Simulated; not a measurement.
# Be2Na2Ti2O, a composed functional: a self-consistent calculation at fixed positions

Program: an electronic-structure code (development build), plane waves with its own PAW datasets. The cell is a known structure type with other elements put in, at an estimated volume. It was generated, and needn't be a real material.

## Input

Lengths are in Å, energies in eV and positions fractional. Keys for the starting density, mixing and convergence are left out.

```yaml
crystal:
  lattice:
    - [0.0, 3.68491107, 0.0]
    - [3.68491107, 0.0, 0.0]
    - [1.84245504, 1.84245504, -7.34653905]
  atoms:
    - { symbol: Be, position: [0.12149, 0.12149, 0.75702] }
    - { symbol: Be, position: [0.87851, 0.87851, 0.24298] }
    - { symbol: Na, position: [0.3188, 0.3188, 0.3624] }
    - { symbol: Na, position: [0.6812, 0.6812, 0.6376] }
    - { symbol: Ti, position: [0.5, 0.0, 0.0] }
    - { symbol: Ti, position: [0.0, 0.5, 0.0] }
    - { symbol: O, position: [0.5, 0.5, 0.0] }
kpoints:
  mp_grid: { grid: [5, 5, 3], shift: [0.5, 0.5, 0.5] }
magnetization:
  spin_polarized: false
scf:
  occupations: { method: fermi_dirac }
  lower_state_search: "off"
hamiltonian:
  pseudopotentials: { kind: paw }
  xc: { exchange: { rpw86: 0.46, pbe: 0.54 }, correlation: lda }
basis:
  ecutwfc: 420
```

## Result

- Free energy: -8838.3517 eV per cell, -1262.6217 eV per atom (its zero depends on the PAW datasets)
- Energy extrapolated to zero smearing: -8838.2680 eV per cell
- Valence electrons: 52
- k-points at the start of the run: 24
- Spin: not polarised

Electrons near each atom are the smooth valence density's integral over a sphere (radii in Å: Be 1.31, Na 1.40, Ti 1.40, O 0.95). The spheres may overlap, only waves up to 11 Å⁻¹ are summed, and the values aren't ionic charges.

| Atom | Electrons |
|---|---|
| Be 1 | 1.83 |
| Be 2 | 1.83 |
| Na 3 | 8.44 |
| Na 4 | 8.44 |
| Ti 5 | 12.00 |
| Ti 6 | 12.00 |
| O 7 | 6.07 |

Long-wave Fourier components of the smooth valence density, as its integral over the cell times exp(-iG·r), in electrons:

| h k l | d, Å | Re | Im |
|---|---|---|---|
| 0 0 1 | 7.346 | 16.8 | 0.00 |
| 0 0 2 | 3.673 | 17.6 | 0.00 |
| 0 1 0 | 3.574 | -9.40 | 0.00 |
| 0 1 1 | 3.574 | -9.40 | 0.00 |
| 1 0 0 | 3.574 | -9.40 | 0.00 |
| 1 0 1 | 3.574 | -9.40 | 0.00 |
| 0 1 2 | 2.945 | 7.72 | 0.00 |
| 0 1 -1 | 2.945 | 7.72 | 0.00 |
| 1 0 2 | 2.945 | 7.72 | 0.00 |
| 1 0 -1 | 2.945 | 7.72 | 0.00 |
| 1 1 1 | 2.606 | 4.23 | 0.00 |
| 1 -1 0 | 2.606 | 4.23 | 0.00 |
| 1 1 0 | 2.456 | -16.1 | 0.00 |
| 1 1 2 | 2.456 | -16.1 | 0.00 |

This state isn't known to be the ground state.
